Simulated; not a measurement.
# CsZn4As3, PBE: a self-consistent calculation at fixed positions

Program: an electronic-structure code (development build), plane waves with its own PAW datasets. The cell is strained, with displaced atoms. It was generated, and needn't be a real material.

## Input

Lengths are in Å, energies in eV and positions fractional. Keys for the starting density, mixing and convergence are left out.

```yaml
crystal:
  lattice:
    - [4.14744, -0.000305, -0.000315]
    - [-0.000305, 4.147164, 0.000148]
    - [-0.000797, 0.000375, 10.490506]
  atoms:
    - { symbol: Cs, position: [0.994678, 0.990717, 0.506735] }
    - { symbol: Zn, position: [0.010559, 0.438867, 0.150387] }
    - { symbol: Zn, position: [0.443168, 0.988334, 0.156882] }
    - { symbol: Zn, position: [0.982357, 0.462236, 0.858192] }
    - { symbol: Zn, position: [0.450068, 0.031352, 0.861857] }
    - { symbol: As, position: [0.485187, 0.535621, 0.286869] }
    - { symbol: As, position: [0.578254, 0.462272, 0.710294] }
    - { symbol: As, position: [0.984778, 0.038609, 0.993756] }
kpoints:
  mp_grid: { grid: [4, 4, 2], shift: [0.0, 0.0, 0.5] }
magnetization:
  spin_polarized: false
scf:
  occupations: { method: fermi_dirac }
  lower_state_search: "off"
hamiltonian:
  pseudopotentials: { kind: paw }
  xc: pbe
basis:
  ecutwfc: 420
```

## Result

- Free energy: -33516.2524 eV per cell, -4189.5315 eV per atom (its zero depends on the PAW datasets)
- Energy extrapolated to zero smearing: -33516.2416 eV per cell
- Valence electrons: 102
- k-points at the start of the run: 16
- Spin: not polarised

Electrons near each atom are the smooth valence density's integral over a sphere (radii in Å: Cs 1.40, Zn 1.40, As 1.40). The spheres may overlap, only waves up to 11 Å⁻¹ are summed, and the values aren't ionic charges.

| Atom | Electrons |
|---|---|
| Cs 1 | 6.74 |
| Zn 2 | 11.38 |
| Zn 3 | 11.36 |
| Zn 4 | 11.55 |
| Zn 5 | 11.38 |
| As 6 | 14.18 |
| As 7 | 14.12 |
| As 8 | 14.45 |

Long-wave Fourier components of the smooth valence density, as its integral over the cell times exp(-iG·r), in electrons:

| h k l | d, Å | Re | Im |
|---|---|---|---|
| 0 0 1 | 10.491 | 27.3 | -0.32 |
| 0 0 2 | 5.245 | -15.5 | 1.06 |
| 1 0 0 | 4.147 | -4.84 | -0.11 |
| 0 1 0 | 4.147 | -6.24 | -9.90 |
| 1 0 -1 | 3.857 | 21.3 | -5.73 |
| 0 1 1 | 3.857 | 18.6 | -7.41 |
| 1 0 1 | 3.857 | 4.73 | -1.42 |
| 0 1 -1 | 3.857 | 6.38 | -7.18 |
| 0 0 3 | 3.497 | -11.7 | 6.50 |
| 1 0 -2 | 3.253 | 30.6 | -0.64 |
| 0 1 2 | 3.253 | 30.8 | -0.14 |
| 1 0 2 | 3.253 | 32.8 | -0.94 |
| 0 1 -2 | 3.253 | 32.4 | -1.42 |
| 1 -1 0 | 2.933 | -1.83 | -1.98 |

This state isn't known to be the ground state.
